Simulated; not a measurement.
# Mn2Dy2O8, a composed functional: a self-consistent calculation at fixed positions

Program: an electronic-structure code (development build), plane waves with its own PAW datasets. The cell is a known structure type with other elements put in, at an estimated volume. It was generated, and needn't be a real material.

## Input

Lengths are in Å, energies in eV and positions fractional. Keys for the starting density, mixing and convergence are left out.

```yaml
crystal:
  lattice:
    - [-3.389953, 3.561822, 3.442483]
    - [3.389953, -3.561822, 3.442483]
    - [3.389953, 3.561822, -3.442483]
  atoms:
    - { symbol: Mn, position: [0.5, 0.5, 0.0] }
    - { symbol: Mn, position: [0.0, 0.5, 0.5] }
    - { symbol: Dy, position: [0.27, 0.02, 0.25] }
    - { symbol: Dy, position: [0.73, 0.98, 0.75] }
    - { symbol: O, position: [0.272, 0.315, 0.543] }
    - { symbol: O, position: [0.272, 0.729, 0.957] }
    - { symbol: O, position: [0.728, 0.271, 0.043] }
    - { symbol: O, position: [0.728, 0.685, 0.457] }
    - { symbol: O, position: [0.181, 0.195, 0.986] }
    - { symbol: O, position: [0.709, 0.195, 0.514] }
    - { symbol: O, position: [0.819, 0.805, 0.014] }
    - { symbol: O, position: [0.291, 0.805, 0.486] }
kpoints:
  mp_grid: { grid: [4, 4, 4], shift: [0.0, 0.0, 0.0] }
magnetization:
  spin_polarized: false
scf:
  occupations: { method: gaussian, width: 0.0117 }
  lower_state_search: "off"
hamiltonian:
  pseudopotentials: { kind: paw }
  xc: { exchange: rpbe, correlation: none }
basis:
  ecutwfc: 420
```

## Result

- Free energy: -33254.8977 eV per cell, -2771.2415 eV per atom (its zero depends on the PAW datasets)
- Energy extrapolated to zero smearing: -33254.8968 eV per cell
- Valence electrons: 118
- k-points at the start of the run: 18
- Spin: not polarised

Electrons near each atom are the smooth valence density's integral over a sphere (radii in Å: Mn 1.40, Dy 1.40, O 0.95). The spheres may overlap, only waves up to 11 Å⁻¹ are summed, and the values aren't ionic charges.

| Atom | Electrons |
|---|---|
| Mn 1 | 13.97 |
| Mn 2 | 13.97 |
| Dy 3 | 18.38 |
| Dy 4 | 18.38 |
| O 5 | 5.56 |
| O 6 | 5.56 |
| O 7 | 5.56 |
| O 8 | 5.56 |
| O 9 | 5.56 |
| O 10 | 5.56 |
| O 11 | 5.56 |
| O 12 | 5.56 |

Long-wave Fourier components of the smooth valence density, as its integral over the cell times exp(-iG·r), in electrons:

| h k l | d, Å | Re | Im |
|---|---|---|---|
| 0 1 -1 | 4.951 | 5.23 | 0.00 |
| 1 0 0 | 4.951 | -5.23 | 0.00 |
| 0 1 0 | 4.831 | 8.51 | 0.00 |
| 1 0 -1 | 4.831 | 8.51 | 0.00 |
| 1 -1 1 | 3.562 | -5.89 | 0.00 |
| 1 1 -1 | 3.442 | 52.0 | 0.00 |
| 1 -1 -1 | 3.390 | 51.5 | 0.00 |
| 0 1 -2 | 2.867 | -33.6 | 0.00 |
| 1 0 1 | 2.867 | -33.6 | 0.00 |
| 1 -2 1 | 2.867 | -33.6 | 0.00 |
| 2 -1 0 | 2.867 | -33.6 | 0.00 |
| 0 2 -1 | 2.819 | 3.82 | 0.00 |
| 1 1 0 | 2.819 | -3.82 | 0.00 |
| 1 1 -2 | 2.819 | 3.82 | 0.00 |

This state isn't known to be the ground state.
